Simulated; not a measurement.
# KAg2PS4, a composed functional: a self-consistent calculation at fixed positions

Program: an electronic-structure code (development build), plane waves with its own PAW datasets. The cell is a slab in vacuum. It was generated, and needn't be a real material.

## Input

Lengths are in Å, energies in eV and positions fractional. Keys for the starting density, mixing and convergence are left out.

```yaml
crystal:
  lattice:
    - [6.419365, 0.0, 0.0]
    - [2.597146, -5.542466, 0.0]
    - [0.0, 0.0, 21.07970656]
  atoms:
    - { symbol: K, position: [0.546525, 0.532274, 0.40323142] }
    - { symbol: Ag, position: [0.625232, 0.584851, 0.58731841] }
    - { symbol: Ag, position: [0.879057, 0.889456, 0.459678] }
    - { symbol: P, position: [0.245358, 0.279643, 0.52645626] }
    - { symbol: S, position: [0.605699, 0.208888, 0.53706464] }
    - { symbol: S, position: [0.211912, 0.943595, 0.50443661] }
    - { symbol: S, position: [0.083482, 0.458907, 0.43513951] }
    - { symbol: S, position: [0.032876, 0.415061, 0.59676858] }
kpoints:
  mp_grid: { grid: [3, 3, 1], shift: [0.5, 0.5, 0.0] }
magnetization:
  spin_polarized: false
scf:
  occupations: { method: fermi_dirac }
  lower_state_search: "off"
hamiltonian:
  pseudopotentials: { kind: paw }
  xc: { exchange: rpw86, correlation: pbe }
efield:
  axis: 3
  dipole_correction: true
  amplitude: -0.085
basis:
  ecutwfc: 420
```

## Result

- Free energy: -21264.5208 eV per cell, -2658.0651 eV per atom (its zero depends on the PAW datasets)
- Energy extrapolated to zero smearing: -21264.5196 eV per cell
- Valence electrons: 76
- k-points at the start of the run: 5
- Spin: not polarised

Electrons near each atom are the smooth valence density's integral over a sphere (radii in Å: K 1.40, Ag 1.40, P 1.39, S 1.32). The spheres may overlap, only waves up to 11 Å⁻¹ are summed, and the values aren't ionic charges.

| Atom | Electrons |
|---|---|
| K 1 | 7.80 |
| Ag 2 | 17.91 |
| Ag 3 | 18.02 |
| P 4 | 5.14 |
| S 5 | 5.30 |
| S 6 | 5.31 |
| S 7 | 5.32 |
| S 8 | 5.57 |

Long-wave Fourier components of the smooth valence density, as its integral over the cell times exp(-iG·r), in electrons:

| h k l | d, Å | Re | Im |
|---|---|---|---|
| 0 0 1 | 21.080 | -68.3 | 3.53 |
| 0 0 2 | 10.540 | 48.2 | -5.05 |
| 0 0 3 | 7.027 | -22.7 | 3.51 |
| 1 0 0 | 5.813 | -0.03 | 16.5 |
| 1 0 1 | 5.604 | -3.80 | -19.4 |
| 1 0 -1 | 5.604 | 1.12 | -9.43 |
| 0 1 0 | 5.543 | -12.2 | 10.4 |
| 0 1 1 | 5.360 | 9.62 | -16.1 |
| 0 1 -1 | 5.360 | 6.53 | -2.62 |
| 1 1 0 | 5.285 | 4.28 | -2.23 |
| 0 0 4 | 5.270 | -0.06 | 0.75 |
| 1 1 1 | 5.126 | 6.94 | -2.76 |
| 1 1 -1 | 5.126 | -14.4 | 2.44 |
| 1 0 2 | 5.090 | 8.58 | 18.6 |

This state isn't known to be the ground state.
